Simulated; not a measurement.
# CeSb, PBE: a self-consistent calculation at fixed positions

Program: an electronic-structure code (development build), plane waves with its own PAW datasets. The cell is a crystal's, with a point defect. It was generated, and needn't be a real material.

## Input

Lengths are in Å, energies in eV and positions fractional. Keys for the starting density, mixing and convergence are left out.

```yaml
crystal:
  lattice:
    - [0.006505, 3.143727, 3.257791]
    - [3.269925, -0.011321, 3.275617]
    - [3.215891, 3.107518, 0.042713]
  atoms:
    - { symbol: Ce, position: [0.954354, 0.956376, 0.089424] }
    - { symbol: Sb, position: [0.478954, 0.398388, 0.582136] }
kpoints:
  mp_grid: { grid: [5, 5, 5], shift: [0.5, 0.0, 0.5] }
magnetization:
  spin_polarized: false
scf:
  occupations: { method: fermi_dirac }
  lower_state_search: "off"
hamiltonian:
  pseudopotentials: { kind: paw }
  xc: pbe
basis:
  ecutwfc: 420
```

## Result

- Free energy: -13062.1163 eV per cell, -6531.0581 eV per atom (its zero depends on the PAW datasets)
- Energy extrapolated to zero smearing: -13061.9829 eV per cell
- Valence electrons: 27
- k-points at the start of the run: 63
- Spin: not polarised

Electrons near each atom are the smooth valence density's integral over a sphere (radii in Å: Ce 1.40, Sb 1.40). The spheres may overlap, only waves up to 11 Å⁻¹ are summed, and the values aren't ionic charges.

| Atom | Electrons |
|---|---|
| Ce 1 | 9.29 |
| Sb 2 | 13.27 |

Long-wave Fourier components of the smooth valence density, as its integral over the cell times exp(-iG·r), in electrons:

| h k l | d, Å | Re | Im |
|---|---|---|---|
| 0 1 0 | 3.731 | -2.46 | -4.60 |
| 1 1 1 | 3.713 | -3.97 | -2.66 |
| 1 0 0 | 3.705 | -4.47 | 0.37 |
| 0 0 1 | 3.649 | -3.90 | 1.89 |
| 1 1 0 | 3.245 | 11.2 | 9.35 |
| 0 1 1 | 3.239 | 14.3 | -0.28 |
| 1 0 1 | 3.131 | 13.2 | -4.77 |
| 1 2 1 | 2.314 | 6.84 | 6.07 |
| 1 0 -1 | 2.271 | 7.01 | 5.93 |
| 1 -1 0 | 2.268 | 8.33 | -3.22 |
| 2 1 1 | 2.262 | 8.55 | 3.21 |
| 0 1 -1 | 2.244 | 4.29 | 7.85 |
| 1 1 2 | 2.234 | 8.36 | -2.97 |
| 0 2 1 | 1.964 | -2.62 | -3.93 |

This state isn't known to be the ground state.
